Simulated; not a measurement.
# Tl3YbSe, r2SCAN: a self-consistent calculation at fixed positions

Program: an electronic-structure code (development build), plane waves with its own PAW datasets. The cell is a crystal's, with a point defect. It was generated, and needn't be a real material.

## Input

Lengths are in Å, energies in eV and positions fractional. Keys for the starting density, mixing and convergence are left out.

```yaml
crystal:
  lattice:
    - [4.913765, -0.070267, 0.128527]
    - [-0.070267, 4.647919, -0.005162]
    - [0.128527, -0.005162, 4.712349]
  atoms:
    - { symbol: Tl, position: [0.001125, 0.508601, 0.509926] }
    - { symbol: Tl, position: [0.497076, 0.989318, 0.489871] }
    - { symbol: Tl, position: [0.482897, 0.49704, 0.021057] }
    - { symbol: Yb, position: [0.004618, 0.002412, 0.001016] }
    - { symbol: Se, position: [0.441126, 0.518446, 0.501574] }
kpoints:
  mp_grid: { grid: [4, 4, 4], shift: [0.5, 0.5, 0.0] }
magnetization:
  spin_polarized: false
scf:
  occupations: { method: fermi_dirac, width: 0.014 }
  lower_state_search: standard
hamiltonian:
  pseudopotentials: { kind: paw }
  xc: r2scan
basis:
  ecutwfc: 500
```

## Result

- Free energy: -53651.0962 eV per cell, -10730.2192 eV per atom (its zero depends on the PAW datasets)
- Energy extrapolated to zero smearing: -53651.0952 eV per cell
- Valence electrons: 79
- k-points at the start of the run: 32
- Spin: not polarised

Electrons near each atom are the smooth valence density's integral over a sphere (radii in Å: Tl 1.40, Yb 1.40, Se 1.40). The spheres may overlap, only waves up to 11 Å⁻¹ are summed, and the values aren't ionic charges.

| Atom | Electrons |
|---|---|
| Tl 1 | 11.83 |
| Tl 2 | 11.78 |
| Tl 3 | 11.78 |
| Yb 4 | 22.05 |
| Se 5 | 16.44 |

Long-wave Fourier components of the smooth valence density, as its integral over the cell times exp(-iG·r), in electrons:

| h k l | d, Å | Re | Im |
|---|---|---|---|
| 1 0 0 | 4.907 | -2.28 | -6.73 |
| 0 0 1 | 4.707 | -3.17 | -1.30 |
| 0 1 0 | 4.646 | -3.14 | 2.23 |
| 1 0 1 | 3.491 | 20.8 | 4.90 |
| 1 -1 0 | 3.424 | 20.1 | 5.93 |
| 1 1 0 | 3.325 | 20.8 | 2.93 |
| 1 0 -1 | 3.310 | 20.5 | 1.26 |
| 0 1 -1 | 3.309 | 21.3 | -2.46 |
| 0 1 1 | 3.305 | 21.2 | -2.87 |
| 1 -1 1 | 2.821 | 25.8 | -5.40 |
| 1 1 1 | 2.763 | 24.2 | -3.16 |
| 1 -1 -1 | 2.720 | 24.7 | -3.68 |
| 1 1 -1 | 2.672 | 23.3 | -1.55 |
| 2 0 0 | 2.453 | 37.4 | 6.90 |

This state isn't known to be the ground state.
